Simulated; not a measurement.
# ZnF, HSE06: a self-consistent calculation at fixed positions

Program: an electronic-structure code (development build), plane waves with its own PAW datasets. The cell is a known structure type with other elements put in, at an estimated volume. It was generated, and needn't be a real material.

## Input

Lengths are in Å, energies in eV and positions fractional. Keys for the starting density, mixing and convergence are left out.

```yaml
crystal:
  lattice:
    - [0.0, 2.459792, 2.459792]
    - [2.459792, 0.0, 2.459792]
    - [2.459792, 2.459792, 0.0]
  atoms:
    - { symbol: Zn, position: [0.0, 0.0, 0.0] }
    - { symbol: F, position: [0.5, 0.5, 0.5] }
kpoints:
  mp_grid: { grid: [4, 4, 4], shift: [0, 0, 0] }
magnetization:
  spin_polarized: false
scf:
  occupations: { method: fermi_dirac }
hamiltonian:
  pseudopotentials: { kind: paw }
  xc: hse06
basis:
  ecutwfc: 420
```

## Result

The hybrid ran on the mesh above. Its free energy and density were then corrected to a 6×6×6 mesh, by adding the change that a PBE run showed between the two meshes.

- Free energy: -4126.1921 eV per cell, -2063.0961 eV per atom (its zero depends on the PAW datasets)
- Valence electrons: 19
- k-points at the start of the run: 8
- Spin: not polarised

Electrons near each atom are the smooth valence density's integral over a sphere (radii in Å: Zn 1.40, F 0.96). The spheres may overlap, only waves up to 11 Å⁻¹ are summed, and the values aren't ionic charges.

| Atom | Electrons |
|---|---|
| Zn 1 | 10.66 |
| F 2 | 6.68 |

Long-wave Fourier components of the smooth valence density, as its integral over the cell times exp(-iG·r), in electrons:

| h k l | d, Å | Re | Im |
|---|---|---|---|
| 0 0 1 | 2.840 | 2.83 | 0.00 |
| 0 1 0 | 2.840 | 2.83 | 0.00 |
| 1 0 0 | 2.840 | 2.83 | 0.00 |
| 1 1 1 | 2.840 | 2.83 | 0.00 |
| 0 1 1 | 2.460 | 12.3 | 0.00 |
| 1 0 1 | 2.460 | 12.3 | 0.00 |
| 1 1 0 | 2.460 | 12.3 | 0.00 |
| 1 2 1 | 1.739 | 9.11 | 0.00 |
| 2 1 1 | 1.739 | 9.11 | 0.00 |
| 0 1 -1 | 1.739 | 9.11 | 0.00 |
| 1 0 -1 | 1.739 | 9.11 | 0.00 |
| 1 1 2 | 1.739 | 9.11 | 0.00 |
| 1 -1 0 | 1.739 | 9.11 | 0.00 |
| 1 1 -1 | 1.483 | 2.35 | 0.00 |

This state isn't known to be the ground state.
